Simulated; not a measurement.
# YNb6Sn6, r2SCAN: a self-consistent calculation at fixed positions

Program: an electronic-structure code (development build), plane waves with its own PAW datasets. The cell is a slab in vacuum. It was generated, and needn't be a real material.

## Input

Lengths are in Å, energies in eV and positions fractional. Keys for the starting density, mixing and convergence are left out.

```yaml
crystal:
  lattice:
    - [9.352469, 0.0, 0.0]
    - [-0.132661, -5.541054, 0.0]
    - [0.0, 0.0, 20.28154716]
  atoms:
    - { symbol: "Y", position: [0.490251, 0.430077, 0.57756975] }
    - { symbol: Nb, position: [0.250179, 0.666131, 0.46108606] }
    - { symbol: Nb, position: [0.242916, 0.156782, 0.4565213] }
    - { symbol: Nb, position: [0.237659, 0.889753, 0.58018899] }
    - { symbol: Nb, position: [0.749745, 0.916594, 0.57901715] }
    - { symbol: Nb, position: [0.746474, 0.146952, 0.46129045] }
    - { symbol: Nb, position: [0.739075, 0.655192, 0.45744031] }
    - { symbol: Sn, position: [0.172842, 0.390864, 0.5781534] }
    - { symbol: Sn, position: [0.833365, 0.410969, 0.58089982] }
    - { symbol: Sn, position: [0.99979, 0.898472, 0.49924981] }
    - { symbol: Sn, position: [0.99299, 0.417263, 0.41910018] }
    - { symbol: Sn, position: [0.492533, 0.919396, 0.49996669] }
    - { symbol: Sn, position: [0.502323, 0.430616, 0.42331368] }
kpoints:
  mp_grid: { grid: [2, 3, 1], shift: [0.0, 0.0, 0.0] }
magnetization:
  spin_polarized: false
scf:
  occupations: { method: fermi_dirac }
  lower_state_search: "off"
hamiltonian:
  pseudopotentials: { kind: paw }
  xc: r2scan
efield:
  axis: 3
  dipole_correction: true
basis:
  ecutwfc: 500
```

## Result

- Free energy: -67466.2676 eV per cell, -5189.7129 eV per atom (its zero depends on the PAW datasets)
- Energy extrapolated to zero smearing: -67466.0635 eV per cell
- Valence electrons: 173
- k-points at the start of the run: 4
- Spin: not polarised

Electrons near each atom are the smooth valence density's integral over a sphere (radii in Å: Y 1.40, Nb 1.40, Sn 1.40). The spheres may overlap, only waves up to 11 Å⁻¹ are summed, and the values aren't ionic charges.

| Atom | Electrons |
|---|---|
| Y 1 | 8.82 |
| Nb 2 | 11.51 |
| Nb 3 | 11.42 |
| Nb 4 | 11.31 |
| Nb 5 | 11.29 |
| Nb 6 | 11.47 |
| Nb 7 | 11.49 |
| Sn 8 | 12.42 |
| Sn 9 | 12.33 |
| Sn 10 | 12.52 |
| Sn 11 | 12.38 |
| Sn 12 | 12.58 |
| Sn 13 | 12.51 |

Long-wave Fourier components of the smooth valence density, as its integral over the cell times exp(-iG·r), in electrons:

| h k l | d, Å | Re | Im |
|---|---|---|---|
| 0 0 1 | 20.282 | -157 | 4.31 |
| 0 0 2 | 10.141 | 117 | -4.94 |
| 1 0 0 | 9.350 | 3.10 | -0.66 |
| 1 0 1 | 8.491 | -1.85 | 2.41 |
| 1 0 -1 | 8.491 | -2.99 | -1.04 |
| 1 0 2 | 6.874 | -0.34 | -3.80 |
| 1 0 -2 | 6.874 | 1.66 | 2.34 |
| 0 0 3 | 6.761 | -63.8 | 0.27 |
| 0 1 0 | 5.541 | -9.81 | -2.82 |
| 1 0 3 | 5.478 | 2.70 | 4.45 |
| 1 0 -3 | 5.478 | 0.28 | -3.00 |
| 0 1 1 | 5.345 | 3.67 | 5.82 |
| 0 1 -1 | 5.345 | 8.46 | -4.14 |
| 0 0 4 | 5.070 | 14.4 | 8.68 |

This state isn't known to be the ground state.
